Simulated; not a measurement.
# B4Zr2, a composed functional: a self-consistent calculation at fixed positions

Program: an electronic-structure code (development build), plane waves with its own PAW datasets. The cell is a known structure type with other elements put in, at an estimated volume. It was generated, and needn't be a real material.

## Input

Lengths are in Å, energies in eV and positions fractional. Keys for the starting density, mixing and convergence are left out.

```yaml
crystal:
  lattice:
    - [3.191782, 0.0, 0.0]
    - [1.595891, -6.332083, 0.0]
    - [0.0, 0.0, -3.148881]
  atoms:
    - { symbol: B, position: [0.75, 0.5, 0.75] }
    - { symbol: B, position: [0.25, 0.5, 0.25] }
    - { symbol: Zr, position: [0.104, 0.792, 0.75] }
    - { symbol: Zr, position: [0.896, 0.208, 0.25] }
    - { symbol: B, position: [0.439, 0.122, 0.75] }
    - { symbol: B, position: [0.561, 0.878, 0.25] }
kpoints:
  mp_grid: { grid: [4, 2, 4], shift: [0, 0, 0] }
magnetization:
  spin_polarized: false
scf:
  occupations: { method: fermi_dirac, width: 0.0759 }
hamiltonian:
  pseudopotentials: { kind: paw }
  xc: { preset: r2scan0, exx: 0.167 }
basis:
  ecutwfc: 500
```

## Result

The hybrid ran on the mesh above. Its free energy and density were then corrected to a 6×3×6 mesh, by adding the change that an r2SCAN run showed between the two meshes.

- Free energy: -9011.8712 eV per cell, -1501.9785 eV per atom (its zero depends on the PAW datasets)
- Valence electrons: 36
- k-points at the start of the run: 18
- Spin: not polarised

Electrons near each atom are the smooth valence density's integral over a sphere (radii in Å: B 1.15, Zr 1.40). The spheres may overlap, only waves up to 11 Å⁻¹ are summed, and the values aren't ionic charges.

| Atom | Electrons |
|---|---|
| B 1 | 2.66 |
| B 2 | 2.66 |
| Zr 3 | 10.63 |
| Zr 4 | 10.63 |
| B 5 | 2.97 |
| B 6 | 2.97 |

Long-wave Fourier components of the smooth valence density, as its integral over the cell times exp(-iG·r), in electrons:

| h k l | d, Å | Re | Im |
|---|---|---|---|
| 0 1 0 | 6.332 | 3.88 | 0.00 |
| 0 2 0 | 3.166 | -8.11 | 0.00 |
| 1 0 0 | 3.095 | 7.11 | 0.00 |
| 1 1 0 | 3.095 | 7.13 | 0.00 |
| 0 1 1 | 2.820 | -8.83 | 0.00 |
| 0 1 -1 | 2.820 | 8.83 | 0.00 |
| 1 2 0 | 2.546 | -4.36 | 0.00 |
| 1 -1 0 | 2.546 | -4.38 | 0.00 |
| 0 2 1 | 2.233 | -2.44 | 0.00 |
| 0 2 -1 | 2.233 | 2.44 | 0.00 |
| 1 0 1 | 2.207 | 3.83 | 0.00 |
| 1 0 -1 | 2.207 | -3.83 | 0.00 |
| 1 1 1 | 2.207 | -3.84 | 0.00 |
| 1 1 -1 | 2.207 | 3.84 | 0.00 |

This state isn't known to be the ground state.
